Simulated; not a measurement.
# Hf2, PBE: a self-consistent calculation at fixed positions

Program: an electronic-structure code (development build), plane waves with its own PAW datasets. The system is an isolated atom, molecule or cluster in a periodic box.

## Input

Lengths are in Å, energies in eV and positions fractional. Keys for the starting density, mixing and convergence are left out.

```yaml
crystal:
  lattice:
    - [9.563028, 0.0, 0.0]
    - [0.0, 11.704446, 0.0]
    - [0.0, 0.0, 11.074329]
  atoms:
    - { symbol: Hf, position: [0.564372, 0.881763, 0.595829] }
    - { symbol: Hf, position: [0.880356, 0.693416, 0.437232] }
kpoints:
  mp_grid: { grid: [1, 1, 1], shift: [0.0, 0.0, 0.0] }
magnetization:
  spin_polarized: false
scf:
  occupations: { method: fermi_dirac }
  lower_state_search: "off"
hamiltonian:
  pseudopotentials: { kind: paw }
  xc: pbe
basis:
  ecutwfc: 420
```

## Result

- Free energy: -31429.9094 eV per cell, -15714.9547 eV per atom (its zero depends on the PAW datasets)
- Energy extrapolated to zero smearing: -31429.5365 eV per cell
- Valence electrons: 52
- k-points at the start of the run: 1
- Spin: not polarised

Electrons near each atom are the smooth valence density's integral over a sphere (radii in Å: Hf 1.40). The spheres may overlap, only waves up to 11 Å⁻¹ are summed, and the values aren't ionic charges.

| Atom | Electrons |
|---|---|
| Hf 1 | 23.62 |
| Hf 2 | 23.62 |

Long-wave Fourier components of the smooth valence density, as its integral over the cell times exp(-iG·r), in electrons:

| h k l | d, Å | Re | Im |
|---|---|---|---|
| 0 1 0 | 11.704 | 9.75 | 40.5 |
| 0 0 1 | 11.074 | -43.7 | 4.55 |
| 1 0 0 | 9.563 | -4.67 | 26.6 |
| 0 1 1 | 8.044 | -7.49 | -21.2 |
| 0 1 -1 | 8.044 | -6.34 | -47.7 |
| 1 1 0 | 7.405 | -43.8 | 2.75 |
| 1 -1 0 | 7.405 | -0.42 | -0.18 |
| 1 0 1 | 7.238 | 2.92 | -41.8 |
| 1 0 -1 | 7.238 | 1.09 | -3.81 |
| 1 1 1 | 6.156 | 45.2 | -7.60 |
| 1 1 -1 | 6.156 | 28.7 | 1.19 |
| 1 -1 1 | 6.156 | -20.6 | -6.50 |
| 1 -1 -1 | 6.156 | 19.5 | 11.0 |
| 0 2 0 | 5.852 | -15.4 | 7.89 |

This state isn't known to be the ground state.
